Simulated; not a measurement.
# Si2Zn2O8, a composed functional: a self-consistent calculation at fixed positions

Program: an electronic-structure code (development build), plane waves with its own PAW datasets. The cell is a slab in vacuum. It was generated, and needn't be a real material.

## Input

Lengths are in Å, energies in eV and positions fractional. Keys for the starting density, mixing and convergence are left out.

```yaml
crystal:
  lattice:
    - [4.741286, 0.0, 0.0]
    - [-0.114945, -5.628115, 0.0]
    - [0.0, 0.0, 20.57988069]
  atoms:
    - { symbol: Si, position: [0.272992, 0.1805, 0.47028871] }
    - { symbol: Si, position: [0.757773, 0.818309, 0.47174677] }
    - { symbol: Zn, position: [0.274971, 0.678386, 0.58697525] }
    - { symbol: Zn, position: [0.791721, 0.306008, 0.58594739] }
    - { symbol: O, position: [0.97375, 0.097102, 0.5239071] }
    - { symbol: O, position: [0.574954, 0.104322, 0.42289875] }
    - { symbol: O, position: [0.078651, 0.875757, 0.4224269] }
    - { symbol: O, position: [0.447179, 0.883682, 0.52222544] }
    - { symbol: O, position: [0.420966, 0.361936, 0.53157149] }
    - { symbol: O, position: [0.11366, 0.384248, 0.41302475] }
    - { symbol: O, position: [0.595626, 0.627135, 0.41527943] }
    - { symbol: O, position: [0.932483, 0.608342, 0.53031917] }
kpoints:
  mp_grid: { grid: [4, 3, 1], shift: [0.0, 0.5, 0.0] }
magnetization:
  spin_polarized: false
scf:
  occupations: { method: fermi_dirac }
  lower_state_search: "off"
hamiltonian:
  pseudopotentials: { kind: paw }
  xc: { exchange: { b88: 0.21, rpw86: 0.79 }, correlation: pbe }
efield:
  axis: 3
  dipole_correction: true
  amplitude: 0.17
basis:
  ecutwfc: 420
```

## Result

- Free energy: -12546.1482 eV per cell, -1045.5124 eV per atom (its zero depends on the PAW datasets)
- Energy extrapolated to zero smearing: -12545.9429 eV per cell
- Valence electrons: 80
- k-points at the start of the run: 7
- Spin: not polarised

Electrons near each atom are the smooth valence density's integral over a sphere (radii in Å: Si 1.40, Zn 1.40, O 0.95). The spheres may overlap, only waves up to 11 Å⁻¹ are summed, and the values aren't ionic charges.

| Atom | Electrons |
|---|---|
| Si 1 | 4.94 |
| Si 2 | 4.73 |
| Zn 3 | 11.23 |
| Zn 4 | 11.18 |
| O 5 | 5.65 |
| O 6 | 5.49 |
| O 7 | 5.43 |
| O 8 | 5.65 |
| O 9 | 5.63 |
| O 10 | 5.32 |
| O 11 | 5.37 |
| O 12 | 5.58 |

Long-wave Fourier components of the smooth valence density, as its integral over the cell times exp(-iG·r), in electrons:

| h k l | d, Å | Re | Im |
|---|---|---|---|
| 0 0 1 | 20.580 | -72.2 | 2.97 |
| 0 0 2 | 10.290 | 51.5 | -5.50 |
| 0 0 3 | 6.860 | -24.4 | 7.43 |
| 0 1 0 | 5.628 | -4.97 | 0.19 |
| 0 1 1 | 5.429 | 4.23 | -4.74 |
| 0 1 -1 | 5.429 | 3.00 | 4.43 |
| 0 0 4 | 5.145 | -1.09 | -8.85 |
| 0 1 2 | 4.938 | -1.22 | 8.03 |
| 0 1 -2 | 4.938 | 1.05 | -7.89 |
| 1 0 0 | 4.740 | 0.78 | -2.00 |
| 1 0 1 | 4.619 | -0.63 | 2.60 |
| 1 0 -1 | 4.619 | -0.69 | 0.98 |
| 0 1 3 | 4.351 | -2.77 | -9.30 |
| 0 1 -3 | 4.351 | -5.68 | 9.35 |

This state isn't known to be the ground state.
